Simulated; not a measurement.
# LaCsNb2O7, a composed functional: a self-consistent calculation at fixed positions

Program: an electronic-structure code (development build), plane waves with its own PAW datasets. The cell is a slab in vacuum. It was generated, and needn't be a real material.

## Input

Lengths are in Å, energies in eV and positions fractional. Keys for the starting density, mixing and convergence are left out.

```yaml
crystal:
  lattice:
    - [11.414762, 0.0, 0.0]
    - [0.048185, -4.051279, 0.0]
    - [0.0, 0.0, 12.599463]
  atoms:
    - { symbol: La, position: [0.997636, 0.008798, 0.078124] }
    - { symbol: Cs, position: [0.4999, 0.003704, 0.078785] }
    - { symbol: Nb, position: [0.195641, 0.486359, 0.232722] }
    - { symbol: Nb, position: [0.787071, 0.48988, 0.235499] }
    - { symbol: O, position: [0.160981, 0.501961, 0.079326] }
    - { symbol: O, position: [0.155148, 0.983957, 0.232811] }
    - { symbol: O, position: [0.833191, 0.498051, 0.079459] }
    - { symbol: O, position: [0.828646, 0.991497, 0.234012] }
    - { symbol: O, position: [0.34985, 0.498759, 0.235311] }
    - { symbol: O, position: [0.631045, 0.497426, 0.233847] }
    - { symbol: O, position: [0.989619, 0.505435, 0.2376] }
kpoints:
  mp_grid: { grid: [2, 5, 1], shift: [0.5, 0.5, 0.0] }
magnetization:
  spin_polarized: false
scf:
  occupations: { method: fermi_dirac }
  lower_state_search: "off"
hamiltonian:
  pseudopotentials: { kind: paw }
  xc: { exchange: { slater: 0.41, rpw86: 0.59 }, correlation: pbe }
basis:
  ecutwfc: 420
```

## Result

- Free energy: -24763.5800 eV per cell, -2251.2345 eV per atom (its zero depends on the PAW datasets)
- Energy extrapolated to zero smearing: -24763.5790 eV per cell
- Valence electrons: 88
- k-points at the start of the run: 5
- Spin: not polarised

Electrons near each atom are the smooth valence density's integral over a sphere (radii in Å: La 1.40, Cs 1.40, Nb 1.40, O 0.95). The spheres may overlap, only waves up to 11 Å⁻¹ are summed, and the values aren't ionic charges.

| Atom | Electrons |
|---|---|
| La 1 | 8.01 |
| Cs 2 | 6.64 |
| Nb 3 | 11.89 |
| Nb 4 | 11.75 |
| O 5 | 5.58 |
| O 6 | 5.64 |
| O 7 | 5.54 |
| O 8 | 5.62 |
| O 9 | 5.68 |
| O 10 | 5.66 |
| O 11 | 5.52 |

Long-wave Fourier components of the smooth valence density, as the integral over the cell of the density times exp(-iG·r), in electrons:

| h k l | d, Å | Re | Im |
|---|---|---|---|
| 0 0 1 | 12.600 | 32.0 | -69.0 |
| 1 0 0 | 11.414 | 19.4 | 0.88 |
| 1 0 1 | 8.459 | 8.68 | -14.7 |
| 1 0 -1 | 8.459 | 7.21 | 14.9 |
| 0 0 2 | 6.300 | -34.8 | -32.2 |
| 2 0 0 | 5.707 | -10.1 | -1.84 |
| 1 0 2 | 5.515 | -5.95 | -8.57 |
| 1 0 -2 | 5.515 | -5.89 | 7.61 |
| 2 0 1 | 5.199 | 2.85 | 13.6 |
| 2 0 -1 | 5.199 | 6.40 | -14.3 |
| 2 0 2 | 4.229 | 18.4 | 0.14 |
| 2 0 -2 | 4.229 | 19.8 | 2.95 |
| 0 0 3 | 4.200 | -10.9 | 20.4 |
| 0 1 0 | 4.051 | -22.2 | -0.84 |

This state isn't known to be the ground state.
